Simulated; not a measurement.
# Mo2Cl6, r2SCAN: a self-consistent calculation at fixed positions

Program: an electronic-structure code (development build), plane waves with its own PAW datasets. The cell is a slab in vacuum. It was generated, and needn't be a real material.

## Input

Lengths are in Å, energies in eV and positions fractional. Keys for the starting density, mixing and convergence are left out.

```yaml
crystal:
  lattice:
    - [5.926439, 0.0, 0.0]
    - [2.352878, -7.090613, 0.0]
    - [0.0, 0.0, 11.845325]
  atoms:
    - { symbol: Mo, position: [0.422311, 0.12687, 0.138715] }
    - { symbol: Mo, position: [0.981393, 0.266462, 0.246042] }
    - { symbol: Cl, position: [0.714439, 0.099895, 0.32426] }
    - { symbol: Cl, position: [0.703028, 0.527053, 0.308647] }
    - { symbol: Cl, position: [0.688121, 0.262341, 0.050095] }
    - { symbol: Cl, position: [0.765708, 0.865657, 0.068902] }
    - { symbol: Cl, position: [0.17524, 0.976765, 0.205411] }
    - { symbol: Cl, position: [0.186447, 0.508396, 0.190067] }
kpoints:
  mp_grid: { grid: [3, 3, 1], shift: [0.5, 0.0, 0.0] }
magnetization:
  spin_polarized: false
scf:
  occupations: { method: fermi_dirac, width: 0.0875 }
  lower_state_search: "off"
hamiltonian:
  pseudopotentials: { kind: paw }
  xc: r2scan
basis:
  ecutwfc: 500
```

## Result

- Free energy: -16439.4673 eV per cell, -2054.9334 eV per atom (its zero depends on the PAW datasets)
- Energy extrapolated to zero smearing: -16439.4023 eV per cell
- Valence electrons: 70
- k-points at the start of the run: 5
- Spin: not polarised

Electrons near each atom are the smooth valence density's integral over a sphere (radii in Å: Mo 1.40, Cl 1.28). The spheres may overlap, only waves up to 11 Å⁻¹ are summed, and the values aren't ionic charges.

| Atom | Electrons |
|---|---|
| Mo 1 | 12.41 |
| Mo 2 | 12.63 |
| Cl 3 | 6.19 |
| Cl 4 | 6.27 |
| Cl 5 | 6.21 |
| Cl 6 | 6.18 |
| Cl 7 | 6.49 |
| Cl 8 | 6.14 |

Long-wave Fourier components of the smooth valence density, as the integral over the cell of the density times exp(-iG·r), in electrons:

| h k l | d, Å | Re | Im |
|---|---|---|---|
| 0 0 1 | 11.845 | 20.3 | -53.2 |
| 0 1 0 | 7.091 | 9.55 | -23.6 |
| 0 1 1 | 6.084 | -11.3 | -11.0 |
| 0 1 -1 | 6.084 | 26.8 | -0.24 |
| 0 0 2 | 5.923 | -22.1 | -18.5 |
| 1 0 0 | 5.625 | 1.43 | 8.08 |
| 1 1 0 | 5.292 | -4.70 | -1.36 |
| 1 0 1 | 5.081 | -3.12 | -5.60 |
| 1 0 -1 | 5.081 | -6.36 | 3.91 |
| 1 1 1 | 4.832 | -12.0 | 11.2 |
| 1 1 -1 | 4.832 | -0.08 | 3.39 |
| 0 1 2 | 4.546 | -3.09 | 1.71 |
| 0 1 -2 | 4.546 | 8.00 | 19.1 |
| 1 0 2 | 4.079 | -21.3 | 11.6 |

This state isn't known to be the ground state.
